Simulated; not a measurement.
# Pb4Fe3O8Cl, a composed functional: a self-consistent calculation at fixed positions

Program: an electronic-structure code (development build), plane waves with its own PAW datasets. The cell is strained, with displaced atoms. It was generated, and needn't be a real material.

## Input

Lengths are in Å, energies in eV and positions fractional. Keys for the starting density, mixing and convergence are left out.

```yaml
crystal:
  lattice:
    - [3.908149, 0.018677, 0.030934]
    - [0.018677, 3.952862, -0.006423]
    - [0.120815, -0.025085, 15.195512]
  atoms:
    - { symbol: Pb, position: [0.960534, 0.016845, 0.001966] }
    - { symbol: Pb, position: [0.011024, 0.95615, 0.225333] }
    - { symbol: Pb, position: [0.990056, 0.970489, 0.49976] }
    - { symbol: Pb, position: [0.95408, 0.981497, 0.761603] }
    - { symbol: Fe, position: [0.550836, 0.474698, 0.370168] }
    - { symbol: Fe, position: [0.507944, 0.508362, 0.615252] }
    - { symbol: Fe, position: [0.46261, 0.480482, 0.872633] }
    - { symbol: O, position: [0.499545, 0.959383, 0.348943] }
    - { symbol: O, position: [0.988848, 0.515192, 0.334017] }
    - { symbol: O, position: [0.561507, 0.480078, 0.471749] }
    - { symbol: O, position: [0.413051, 0.052951, 0.619327] }
    - { symbol: O, position: [0.010322, 0.469867, 0.616411] }
    - { symbol: O, position: [0.531444, 0.450581, 0.746829] }
    - { symbol: O, position: [0.537977, 0.994229, 0.910891] }
    - { symbol: O, position: [0.054821, 0.506527, 0.913981] }
    - { symbol: Cl, position: [0.545367, 0.501733, 0.118531] }
kpoints:
  mp_grid: { grid: [5, 5, 2], shift: [0.5, 0.5, 0.5] }
magnetization:
  spin_polarized: false
scf:
  occupations: { method: methfessel_paxton, width: 0.1171 }
  lower_state_search: "off"
hamiltonian:
  pseudopotentials: { kind: paw }
  xc: { exchange: pbe, correlation: none }
basis:
  ecutwfc: 420
```

## Result

- Free energy: -65951.6042 eV per cell, -4121.9753 eV per atom (its zero depends on the PAW datasets)
- Energy extrapolated to zero smearing: -65951.6008 eV per cell
- Valence electrons: 159
- k-points at the start of the run: 25
- Spin: not polarised

Electrons near each atom are the smooth valence density's integral over a sphere (radii in Å: Pb 1.40, Fe 1.40, O 0.95, Cl 1.28). The spheres may overlap, only waves up to 11 Å⁻¹ are summed, and the values aren't ionic charges.

| Atom | Electrons |
|---|---|
| Pb 1 | 11.98 |
| Pb 2 | 11.81 |
| Pb 3 | 11.81 |
| Pb 4 | 11.78 |
| Fe 5 | 17.41 |
| Fe 6 | 16.21 |
| Fe 7 | 16.42 |
| O 8 | 5.57 |
| O 9 | 5.62 |
| O 10 | 5.85 |
| O 11 | 5.62 |
| O 12 | 5.61 |
| O 13 | 5.60 |
| O 14 | 5.64 |
| O 15 | 5.71 |
| Cl 16 | 6.22 |

Long-wave Fourier components of the smooth valence density, as its integral over the cell times exp(-iG·r), in electrons:

| h k l | d, Å | Re | Im |
|---|---|---|---|
| 0 0 1 | 15.194 | -14.6 | 14.8 |
| 0 0 2 | 7.597 | 2.93 | 17.5 |
| 0 0 3 | 5.065 | 9.88 | 15.9 |
| 0 1 0 | 3.953 | -16.3 | -1.16 |
| 1 0 0 | 3.908 | -14.5 | 7.51 |
| 0 1 -1 | 3.829 | 7.76 | 8.15 |
| 0 1 1 | 3.822 | 17.9 | -9.06 |
| 1 0 1 | 3.799 | 16.2 | -13.0 |
| 0 0 4 | 3.799 | -21.5 | -1.29 |
| 1 0 -1 | 3.770 | 7.81 | 7.17 |
| 0 1 -2 | 3.511 | 0.25 | 8.29 |
| 0 1 2 | 3.502 | 1.00 | -12.3 |
| 1 0 2 | 3.498 | -3.05 | -10.6 |
| 1 0 -2 | 3.453 | 2.88 | 12.5 |

This state isn't known to be the ground state.
